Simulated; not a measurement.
# Li2S2H2, a composed functional: a self-consistent calculation at fixed positions

Program: an electronic-structure code (development build), plane waves with its own PAW datasets. The cell matches entry 1532758 of the Crystallography Open Database, at 1.038 times its volume per atom.

## Input

Lengths are in Å, energies in eV and positions fractional. Keys for the starting density, mixing and convergence are left out.

```yaml
crystal:
  lattice:
    - [-6.234663, 0.0, 0.0]
    - [0.0, -2.844695, 2.79223]
    - [0.0, 2.844695, 2.79223]
  atoms:
    - { symbol: Li, position: [0.5, 0.50166, 0.50166] }
    - { symbol: Li, position: [0.0, 0.50166, 0.50166] }
    - { symbol: S, position: [0.25, 0.47534, 0.99876] }
    - { symbol: S, position: [0.75, 0.99876, 0.47534] }
    - { symbol: H, position: [0.75, 0.98349, 0.13309] }
    - { symbol: H, position: [0.25, 0.13309, 0.98349] }
kpoints:
  mp_grid: { grid: [2, 3, 3], shift: [0, 0, 0] }
magnetization:
  spin_polarized: false
scf:
  occupations: { method: fermi_dirac, width: 0.0287 }
hamiltonian:
  pseudopotentials: { kind: paw }
  xc:
    exchange: pbe
    correlation: pbe
    exx: { coeff: 0.482, omega: 0.176 }
basis:
  ecutwfc: 420
```

## Result

The hybrid ran on the mesh above. Its free energy and density were then corrected to a 3×5×5 mesh, by adding the change that a PBE run showed between the two meshes.

- Free energy: -2252.8579 eV per cell, -375.4763 eV per atom (its zero depends on the PAW datasets)
- Valence electrons: 20
- k-points at the start of the run: 8
- Spin: not polarised

Electrons near each atom are the smooth valence density's integral over a sphere (radii in Å: Li 1.40, S 1.32, H 0.66). The spheres may overlap, only waves up to 11 Å⁻¹ are summed, and the values aren't ionic charges.

| Atom | Electrons |
|---|---|
| Li 1 | 2.68 |
| Li 2 | 2.68 |
| S 3 | 5.53 |
| S 4 | 5.53 |
| H 5 | 0.73 |
| H 6 | 0.73 |

Long-wave Fourier components of the smooth valence density, as its integral over the cell times exp(-iG·r), in electrons:

| h k l | d, Å | Re | Im |
|---|---|---|---|
| 0 0 1 | 3.985 | -3.11 | -1.03 |
| 0 1 0 | 3.985 | -3.11 | -1.03 |
| 1 0 1 | 3.358 | 1.12 | -6.58 |
| 1 0 -1 | 3.358 | -1.12 | -6.58 |
| 1 1 0 | 3.358 | -1.12 | 6.58 |
| 1 -1 0 | 3.358 | 1.12 | 6.58 |
| 2 0 0 | 3.117 | -2.96 | 0.00 |
| 0 1 -1 | 2.845 | -0.60 | 0.00 |
| 0 1 1 | 2.792 | -0.30 | -1.71 |
| 1 1 -1 | 2.588 | -1.53 | 0.00 |
| 1 -1 1 | 2.588 | 1.53 | 0.00 |
| 2 0 1 | 2.455 | -4.02 | 0.67 |
| 2 0 -1 | 2.455 | -4.02 | -0.67 |
| 2 1 0 | 2.455 | -4.02 | 0.67 |

This state isn't known to be the ground state.
